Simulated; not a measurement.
# AgSb2F12, PBE: a self-consistent calculation at fixed positions

Program: an electronic-structure code (development build), plane waves with its own PAW datasets. The cell is strained, with displaced atoms. It was generated, and needn't be a real material.

## Input

Lengths are in Å, energies in eV and positions fractional. Keys for the starting density, mixing and convergence are left out.

```yaml
crystal:
  lattice:
    - [5.111047, 0.119865, 0.047219]
    - [2.349891, 5.020604, 0.008048]
    - [0.276343, 2.287554, 8.402961]
  atoms:
    - { symbol: Ag, position: [0.457573, 0.512321, 0.477972] }
    - { symbol: Sb, position: [0.699131, 0.016828, 0.242744] }
    - { symbol: Sb, position: [0.263702, 0.024696, 0.76006] }
    - { symbol: F, position: [0.377207, 0.246255, 0.227056] }
    - { symbol: F, position: [0.644118, 0.764649, 0.77062] }
    - { symbol: F, position: [0.785634, 0.214893, 0.371285] }
    - { symbol: F, position: [0.265381, 0.777709, 0.630571] }
    - { symbol: F, position: [0.689934, 0.768184, 0.130793] }
    - { symbol: F, position: [0.321145, 0.205419, 0.857412] }
    - { symbol: F, position: [0.793615, 0.257549, 0.059393] }
    - { symbol: F, position: [0.194733, 0.797985, 0.962328] }
    - { symbol: F, position: [0.66979, 0.77475, 0.436072] }
    - { symbol: F, position: [0.3047, 0.232491, 0.572937] }
    - { symbol: F, position: [0.145451, 0.788171, 0.27931] }
    - { symbol: F, position: [0.878555, 0.194641, 0.708516] }
kpoints:
  mp_grid: { grid: [4, 4, 2], shift: [0.5, 0.5, 0.5] }
magnetization:
  spin_polarized: false
scf:
  occupations: { method: fermi_dirac }
  lower_state_search: "off"
hamiltonian:
  pseudopotentials: { kind: paw }
  xc: pbe
basis:
  ecutwfc: 420
```

## Result

- Free energy: -30249.8728 eV per cell, -2016.6582 eV per atom (its zero depends on the PAW datasets)
- Energy extrapolated to zero smearing: -30249.7702 eV per cell
- Valence electrons: 133
- k-points at the start of the run: 16
- Spin: not polarised

Electrons near each atom are the smooth valence density's integral over a sphere (radii in Å: Ag 1.40, Sb 1.40, F 0.96). The spheres may overlap, only waves up to 11 Å⁻¹ are summed, and the values aren't ionic charges.

| Atom | Electrons |
|---|---|
| Ag 1 | 18.04 |
| Sb 2 | 15.25 |
| Sb 3 | 15.80 |
| F 4 | 7.05 |
| F 5 | 6.78 |
| F 6 | 6.75 |
| F 7 | 6.75 |
| F 8 | 6.70 |
| F 9 | 7.00 |
| F 10 | 6.66 |
| F 11 | 6.65 |
| F 12 | 6.76 |
| F 13 | 6.86 |
| F 14 | 6.70 |
| F 15 | 6.81 |

Long-wave Fourier components of the smooth valence density, as the integral over the cell of the density times exp(-iG·r), in electrons:

| h k l | d, Å | Re | Im |
|---|---|---|---|
| 0 0 1 | 8.406 | -16.9 | -2.64 |
| 0 1 0 | 4.795 | 19.5 | -1.42 |
| 0 1 1 | 4.725 | 17.5 | 3.62 |
| 1 0 0 | 4.565 | -24.8 | -4.80 |
| 1 1 0 | 4.449 | 12.2 | -1.06 |
| 1 1 1 | 4.235 | 18.3 | -7.67 |
| 0 0 2 | 4.203 | -14.2 | 1.43 |
| 1 0 -1 | 4.146 | -12.1 | 0.29 |
| 1 0 1 | 3.890 | 41.9 | 7.68 |
| 0 1 -1 | 3.766 | 12.7 | -4.54 |
| 1 1 -1 | 3.686 | -40.8 | 2.11 |
| 0 1 2 | 3.667 | -35.6 | 3.27 |
| 1 1 2 | 3.346 | 17.4 | 2.34 |
| 1 0 -2 | 3.216 | -9.19 | 0.59 |

This state isn't known to be the ground state.
